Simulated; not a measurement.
# HgI2, r2SCAN: a self-consistent calculation at fixed positions

Program: an electronic-structure code (development build), plane waves with its own PAW datasets. The cell is a known structure type with other elements put in, then strained and with its atoms displaced. It was generated, and needn't be a real material.

## Input

Lengths are in Å, energies in eV and positions fractional. Keys for the starting density, mixing and convergence are left out.

```yaml
crystal:
  lattice:
    - [4.341223, -0.003584, -0.002716]
    - [-2.173715, 3.764436, 0.003673]
    - [-2.176226, 1.260515, 7.321181]
  atoms:
    - { symbol: Hg, position: [0.035808, 0.022797, 0.002416] }
    - { symbol: I, position: [0.237073, 0.725738, 0.764787] }
    - { symbol: I, position: [0.748885, 0.210812, 0.256515] }
kpoints:
  mp_grid: { grid: [5, 5, 3], shift: [0.0, 0.0, 0.0] }
magnetization:
  spin_polarized: false
scf:
  occupations: { method: fermi_dirac }
  lower_state_search: "off"
hamiltonian:
  pseudopotentials: { kind: paw }
  xc: r2scan
basis:
  ecutwfc: 500
```

## Result

- Free energy: -28884.7303 eV per cell, -9628.2434 eV per atom (its zero depends on the PAW datasets)
- Energy extrapolated to zero smearing: -28884.7302 eV per cell
- Valence electrons: 54
- k-points at the start of the run: 38
- Spin: not polarised

Electrons near each atom are the smooth valence density's integral over a sphere (radii in Å: Hg 1.40, I 1.40). The spheres may overlap, only waves up to 11 Å⁻¹ are summed, and the values aren't ionic charges.

| Atom | Electrons |
|---|---|
| Hg 1 | 18.38 |
| I 2 | 15.04 |
| I 3 | 15.03 |

Long-wave Fourier components of the smooth valence density, as the integral over the cell of the density times exp(-iG·r), in electrons:

| h k l | d, Å | Re | Im |
|---|---|---|---|
| 0 0 1 | 7.319 | 19.0 | -0.36 |
| 1 -1 -1 | 3.710 | 11.8 | -0.74 |
| 0 1 0 | 3.708 | 15.4 | -1.82 |
| 1 0 0 | 3.704 | 14.9 | -3.15 |
| 0 0 2 | 3.659 | -8.89 | 2.69 |
| 0 1 1 | 3.561 | -8.86 | -5.28 |
| 1 -1 0 | 3.558 | -8.65 | 2.41 |
| 1 0 -1 | 3.556 | -9.06 | -5.50 |
| 1 -1 -2 | 3.106 | 33.4 | -1.11 |
| 0 1 -1 | 3.102 | 32.7 | 3.79 |
| 1 0 1 | 3.100 | 33.2 | -3.53 |
| 0 1 2 | 2.859 | 9.83 | -2.20 |
| 1 0 -2 | 2.856 | 9.98 | -2.64 |
| 1 -1 1 | 2.855 | 12.9 | -1.39 |

This state isn't known to be the ground state.
